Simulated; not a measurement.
# LiBiF6, HSE06: a self-consistent calculation at fixed positions

Program: an electronic-structure code (development build), plane waves with its own PAW datasets. The cell is strained, with displaced atoms. It was generated, and needn't be a real material.

## Input

Lengths are in Å, energies in eV and positions fractional. Keys for the starting density, mixing and convergence are left out.

```yaml
crystal:
  lattice:
    - [5.099535, -0.051268, -0.04069]
    - [-2.594167, 4.445435, 0.049787]
    - [-0.007025, -2.915931, 4.55292]
  atoms:
    - { symbol: Li, position: [0.500139, 0.997613, 0.504428] }
    - { symbol: Bi, position: [0.004592, 0.000716, 0.992671] }
    - { symbol: F, position: [0.402251, 0.211094, 0.24031] }
    - { symbol: F, position: [0.025149, 0.409061, 0.239215] }
    - { symbol: F, position: [0.813829, 0.84015, 0.241845] }
    - { symbol: F, position: [0.600046, 0.798044, 0.763631] }
    - { symbol: F, position: [0.976326, 0.59314, 0.7677] }
    - { symbol: F, position: [0.186923, 0.166622, 0.766479] }
kpoints:
  mp_grid: { grid: [3, 3, 2], shift: [0, 0, 0] }
magnetization:
  spin_polarized: false
scf:
  occupations: { method: gaussian, width: 0.292 }
hamiltonian:
  pseudopotentials: { kind: paw }
  xc: hse06
basis:
  ecutwfc: 420
```

## Result

The hybrid ran on the mesh above. Its free energy and density were then corrected to a 4×5×4 mesh, by adding the change that a PBE run showed between the two meshes.

- Free energy: -17451.5149 eV per cell, -2181.4394 eV per atom (its zero depends on the PAW datasets)
- Valence electrons: 60
- k-points at the start of the run: 10
- Spin: not polarised

Electrons near each atom are the smooth valence density's integral over a sphere (radii in Å: Li 1.40, Bi 1.40, F 0.96). The spheres may overlap, only waves up to 11 Å⁻¹ are summed, and the values aren't ionic charges.

| Atom | Electrons |
|---|---|
| Li 1 | 2.34 |
| Bi 2 | 14.77 |
| F 3 | 6.83 |
| F 4 | 6.84 |
| F 5 | 6.81 |
| F 6 | 6.84 |
| F 7 | 6.87 |
| F 8 | 6.88 |

Long-wave Fourier components of the smooth valence density, as the integral over the cell of the density times exp(-iG·r), in electrons:

| h k l | d, Å | Re | Im |
|---|---|---|---|
| 0 0 1 | 4.572 | 11.5 | 0.42 |
| 1 -1 0 | 4.263 | 15.5 | 0.11 |
| 0 1 -1 | 4.190 | 16.0 | -0.75 |
| 1 0 0 | 4.163 | 15.0 | -0.26 |
| 0 1 0 | 3.737 | 10.6 | -0.16 |
| 1 0 -1 | 3.702 | 9.59 | -0.79 |
| 1 -1 1 | 3.701 | 10.0 | -0.17 |
| 1 -1 -1 | 2.744 | 10.4 | -0.36 |
| 0 1 -2 | 2.692 | 10.1 | -0.41 |
| 1 0 1 | 2.690 | 11.1 | -0.06 |
| 1 -2 1 | 2.573 | -6.91 | 0.15 |
| 2 -1 0 | 2.549 | -3.89 | -0.45 |
| 1 1 -1 | 2.529 | -3.85 | -0.27 |
| 0 1 1 | 2.344 | -2.09 | 0.40 |

This state isn't known to be the ground state.
